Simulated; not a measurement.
# Ba2CaTeO6, PBEsol: a self-consistent calculation at fixed positions

Program: an electronic-structure code (development build), plane waves with its own PAW datasets. The cell is strained, with displaced atoms. It was generated, and needn't be a real material.

## Input

Lengths are in Å, energies in eV and positions fractional. Keys for the starting density, mixing and convergence are left out.

```yaml
crystal:
  lattice:
    - [0.132391, 4.252266, 4.218713]
    - [4.338836, 0.082749, 4.268355]
    - [4.302417, 4.265489, 0.119168]
  atoms:
    - { symbol: Ba, position: [0.248649, 0.234335, 0.252835] }
    - { symbol: Ba, position: [0.733551, 0.756274, 0.762219] }
    - { symbol: Ca, position: [0.007052, 0.014419, 0.977048] }
    - { symbol: Te, position: [0.493183, 0.504462, 0.49685] }
    - { symbol: O, position: [0.730608, 0.259131, 0.274813] }
    - { symbol: O, position: [0.266837, 0.746399, 0.266455] }
    - { symbol: O, position: [0.294037, 0.732992, 0.717335] }
    - { symbol: O, position: [0.73387, 0.25774, 0.70261] }
    - { symbol: O, position: [0.255942, 0.280311, 0.722642] }
    - { symbol: O, position: [0.712007, 0.741467, 0.273314] }
kpoints:
  mp_grid: { grid: [4, 4, 4], shift: [0.5, 0.5, 0.0] }
magnetization:
  spin_polarized: false
scf:
  occupations: { method: fermi_dirac }
  lower_state_search: "off"
hamiltonian:
  pseudopotentials: { kind: paw }
  xc: pbesol
basis:
  ecutwfc: 420
```

## Result

- Free energy: -23794.4801 eV per cell, -2379.4480 eV per atom (its zero depends on the PAW datasets)
- Energy extrapolated to zero smearing: -23794.4801 eV per cell
- Valence electrons: 82
- k-points at the start of the run: 32
- Spin: not polarised

Electrons near each atom are the smooth valence density's integral over a sphere (radii in Å: Ba 1.40, Ca 1.40, Te 1.40, O 0.95). The spheres may overlap, only waves up to 11 Å⁻¹ are summed, and the values aren't ionic charges.

| Atom | Electrons |
|---|---|
| Ba 1 | 7.36 |
| Ba 2 | 7.36 |
| Ca 3 | 8.75 |
| Te 4 | 15.42 |
| O 5 | 5.67 |
| O 6 | 5.71 |
| O 7 | 5.72 |
| O 8 | 5.74 |
| O 9 | 5.72 |
| O 10 | 5.72 |

Long-wave Fourier components of the smooth valence density, as its integral over the cell times exp(-iG·r), in electrons:

| h k l | d, Å | Re | Im |
|---|---|---|---|
| 1 1 1 | 4.999 | -10.1 | -0.65 |
| 0 1 0 | 4.871 | -6.47 | -0.24 |
| 0 0 1 | 4.814 | -10.3 | 0.50 |
| 1 0 0 | 4.796 | -10.0 | -0.83 |
| 0 1 1 | 4.251 | 18.3 | 0.27 |
| 1 0 1 | 4.216 | 18.5 | 1.01 |
| 1 1 0 | 4.181 | 18.3 | -2.77 |
| 1 2 1 | 3.042 | 12.7 | 0.92 |
| 1 1 2 | 3.027 | 14.0 | 0.41 |
| 2 1 1 | 2.993 | 13.3 | -1.76 |
| 1 -1 0 | 2.961 | 12.6 | 3.37 |
| 0 1 -1 | 2.946 | 12.6 | 0.43 |
| 1 0 -1 | 2.923 | 12.9 | -0.96 |
| 1 2 2 | 2.606 | -3.64 | -0.40 |

This state isn't known to be the ground state.
